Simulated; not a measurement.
# Cs2Cu2Cl6, PBE +U: a self-consistent calculation at fixed positions

Program: an electronic-structure code (development build), plane waves with its own PAW datasets. The cell is a known structure type with other elements put in, at an estimated volume. It was generated, and needn't be a real material.

## Input

Lengths are in Å, energies in eV and positions fractional. Keys for the starting density, mixing and convergence are left out.

```yaml
crystal:
  lattice:
    - [3.560478, 6.166927, 0.0]
    - [-3.560478, 6.166927, 0.0]
    - [0.0, 0.0, 5.910538]
  symmetry: { detect: false, time_reversal: true }
  atoms:
    - { symbol: Cs, position: [0.3333, 0.3334, 0.75] }
    - { symbol: Cs, position: [0.6666, 0.6667, 0.25] }
    - { symbol: Cu, position: [0.0, 0.0, 0.0], spin: 1.0 }
    - { symbol: Cu, position: [0.0, 0.0, 0.5], spin: 1.0 }
    - { symbol: Cl, position: [0.15432, 0.15432, 0.25] }
    - { symbol: Cl, position: [0.84568, 0.30864, 0.75] }
    - { symbol: Cl, position: [0.69136, 0.15432, 0.25] }
    - { symbol: Cl, position: [0.84568, 0.84568, 0.75] }
    - { symbol: Cl, position: [0.15432, 0.69136, 0.25] }
    - { symbol: Cl, position: [0.30864, 0.84568, 0.75] }
kpoints:
  mp_grid: { grid: [3, 3, 3], shift: [0.0, 0.0, 0.0] }
magnetization:
  spin_polarized: true
scf:
  occupations: { method: fermi_dirac }
  lower_state_search: standard
hamiltonian:
  pseudopotentials: { kind: paw }
  xc: pbe
  hubbard:
    projectors: all-electron-ortho-atomic
    sites: [{ species: Cu, l: d, u_eff: 6.13 }]
    double_counting: amf
basis:
  ecutwfc: 420
```

## Result

- Free energy: -31081.4789 eV per cell, -3108.1479 eV per atom (its zero depends on the PAW datasets)
- Energy extrapolated to zero smearing: -31081.4788 eV per cell
- Valence electrons: 98
- k-points at the start of the run: 14
- Spin: collinear
- Total spin moment of the cell: about 2.0 μB

Electrons near each atom are the smooth valence density's integral over a sphere (radii in Å: Cs 1.40, Cu 1.40, Cl 1.28). The spheres may overlap, only waves up to 11 Å⁻¹ are summed, and the values aren't ionic charges. The spin moments are the program's own, from other spheres that don't overlap.

| Atom | Electrons | Spin moment, μB |
|---|---|---|
| Cs 1 | 6.71 | 0.00 |
| Cs 2 | 6.71 | 0.00 |
| Cu 3 | 18.35 | 0.83 |
| Cu 4 | 18.35 | 0.83 |
| Cl 5 | 6.27 | 0.05 |
| Cl 6 | 6.28 | 0.03 |
| Cl 7 | 6.27 | 0.05 |
| Cl 8 | 6.27 | 0.05 |
| Cl 9 | 6.28 | 0.03 |
| Cl 10 | 6.27 | 0.05 |

Long-wave Fourier components of the smooth valence density, as its integral over the cell times exp(-iG·r), in electrons:

| h k l | d, Å | Re | Im |
|---|---|---|---|
| 1 0 0 | 6.167 | 37.6 | 0.00 |
| 0 1 0 | 6.167 | 37.5 | 0.00 |
| 1 1 0 | 6.167 | 37.6 | 0.00 |
| 0 1 1 | 4.267 | 1.52 | 0.00 |
| 0 1 -1 | 4.267 | -1.52 | 0.00 |
| 1 0 1 | 4.267 | 1.47 | 0.00 |
| 1 0 -1 | 4.267 | -1.46 | 0.00 |
| 1 1 1 | 4.267 | -1.48 | 0.00 |
| 1 1 -1 | 4.267 | 1.46 | 0.00 |
| 1 -1 0 | 3.561 | 30.4 | 0.01 |
| 2 1 0 | 3.561 | 30.4 | 0.00 |
| 1 2 0 | 3.561 | 30.4 | 0.00 |
| 2 0 0 | 3.083 | 15.2 | 0.00 |
| 0 2 0 | 3.083 | 15.1 | 0.00 |

This state isn't known to be the ground state.
